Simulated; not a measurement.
# CBrH3, a composed functional: a self-consistent calculation at fixed positions

Program: an electronic-structure code (development build), plane waves with its own PAW datasets. The system is an isolated atom, molecule or cluster in a periodic box.

## Input

Lengths are in Å, energies in eV and positions fractional. Keys for the starting density, mixing and convergence are left out.

```yaml
crystal:
  lattice:
    - [10.64908, 0.0, 0.0]
    - [0.0, 10.488149, 0.0]
    - [0.0, 0.0, 11.312549]
  atoms:
    - { symbol: C, position: [0.498557149, 0.490916201, 0.456814197] }
    - { symbol: Br, position: [0.416533167, 0.442577206, 0.607896055] }
    - { symbol: H, position: [0.438320889, 0.577075524, 0.418918964] }
    - { symbol: H, position: [0.583466833, 0.524753235, 0.474752993] }
    - { symbol: H, position: [0.504349969, 0.422924476, 0.392103945] }
kpoints:
  mp_grid: { grid: [1, 1, 1], shift: [0.0, 0.0, 0.0] }
magnetization:
  spin_polarized: false
scf:
  occupations: { method: fermi_dirac }
  lower_state_search: "off"
hamiltonian:
  pseudopotentials: { kind: paw }
  xc: { exchange: b88, correlation: pbe }
basis:
  ecutwfc: 420
```

## Result

- Free energy: -3094.8940 eV per cell, -618.9788 eV per atom (its zero depends on the PAW datasets)
- Energy extrapolated to zero smearing: -3094.8940 eV per cell
- Valence electrons: 14
- k-points at the start of the run: 1
- Spin: not polarised

Electrons near each atom are the smooth valence density's integral over a sphere (radii in Å: C 1.06, Br 1.40, H 0.66). The spheres may overlap, only waves up to 11 Å⁻¹ are summed, and the values aren't ionic charges.

| Atom | Electrons |
|---|---|
| C 1 | 4.46 |
| Br 2 | 6.13 |
| H 3 | 0.77 |
| H 4 | 1.01 |
| H 5 | 0.96 |

Long-wave Fourier components of the smooth valence density, as its integral over the cell times exp(-iG·r), in electrons:

| h k l | d, Å | Re | Im |
|---|---|---|---|
| 0 0 1 | 11.312 | -11.4 | 2.01 |
| 1 0 0 | 10.649 | -12.1 | -3.22 |
| 0 1 0 | 10.488 | -12.5 | -2.41 |
| 1 0 1 | 7.754 | 11.8 | 1.00 |
| 1 0 -1 | 7.754 | 8.09 | 3.65 |
| 0 1 1 | 7.691 | 11.5 | 0.12 |
| 0 1 -1 | 7.691 | 8.97 | 3.39 |
| 1 1 0 | 7.473 | 9.92 | 4.73 |
| 1 -1 0 | 7.473 | 11.9 | 0.76 |
| 1 1 1 | 6.235 | -10.8 | -3.05 |
| 1 1 -1 | 6.235 | -5.63 | -3.79 |
| 1 -1 1 | 6.235 | -10.3 | 1.19 |
| 1 -1 -1 | 6.235 | -9.10 | -2.24 |
| 0 0 2 | 5.656 | 5.57 | -1.85 |

This state isn't known to be the ground state.
